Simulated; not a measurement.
# BaP2Zn2, B3LYP: a self-consistent calculation at fixed positions

Program: an electronic-structure code (development build), plane waves with its own PAW datasets. The cell is strained, with displaced atoms. It was generated, and needn't be a real material.

## Input

Lengths are in Å, energies in eV and positions fractional. Keys for the starting density, mixing and convergence are left out.

```yaml
crystal:
  lattice:
    - [0.020194, 4.14207, -0.015248]
    - [4.174076, 0.020194, 0.011223]
    - [2.078665, 2.106225, -6.809677]
  atoms:
    - { symbol: Ba, position: [0.012393, 0.976709, 0.989442] }
    - { symbol: P, position: [0.419985, 0.386972, 0.24891] }
    - { symbol: P, position: [0.688817, 0.648385, 0.726937] }
    - { symbol: Zn, position: [0.704059, 0.260374, 0.524308] }
    - { symbol: Zn, position: [0.282574, 0.747986, 0.490035] }
kpoints:
  mp_grid: { grid: [3, 3, 2], shift: [0, 0, 0] }
magnetization:
  spin_polarized: false
scf:
  occupations: { method: gaussian, width: 0.1178 }
hamiltonian:
  pseudopotentials: { kind: paw }
  xc: b3lyp
basis:
  ecutwfc: 420
```

## Result

The hybrid ran on the mesh above. Its free energy and density were then corrected to a 5×5×3 mesh, by adding the change that a BLYP run showed between the two meshes.

- Free energy: -14142.6811 eV per cell, -2828.5362 eV per atom (its zero depends on the PAW datasets)
- Valence electrons: 44
- k-points at the start of the run: 10
- Spin: not polarised

Electrons near each atom are the smooth valence density's integral over a sphere (radii in Å: Ba 1.40, P 1.39, Zn 1.40). The spheres may overlap, only waves up to 11 Å⁻¹ are summed, and the values aren't ionic charges.

| Atom | Electrons |
|---|---|
| Ba 1 | 7.32 |
| P 2 | 4.43 |
| P 3 | 4.53 |
| Zn 4 | 11.17 |
| Zn 5 | 11.14 |

Long-wave Fourier components of the smooth valence density, as its integral over the cell times exp(-iG·r), in electrons:

| h k l | d, Å | Re | Im |
|---|---|---|---|
| 0 0 1 | 6.808 | -14.7 | 1.39 |
| 0 1 0 | 3.997 | 0.27 | 1.24 |
| 0 1 1 | 3.985 | 3.72 | 1.05 |
| 1 0 1 | 3.971 | 3.80 | 1.06 |
| 1 0 0 | 3.954 | -3.26 | 0.74 |
| 0 0 2 | 3.404 | 16.9 | -1.74 |
| 0 1 -1 | 3.080 | 5.37 | -0.30 |
| 1 0 2 | 3.071 | 5.93 | -0.35 |
| 0 1 2 | 3.064 | 2.14 | 1.61 |
| 1 0 -1 | 3.048 | 12.1 | -1.16 |
| 1 1 1 | 2.954 | -10.1 | -0.43 |
| 1 -1 0 | 2.926 | -9.41 | -2.64 |
| 1 1 2 | 2.712 | 18.5 | -0.58 |
| 1 1 0 | 2.709 | 18.2 | 0.49 |

This state isn't known to be the ground state.
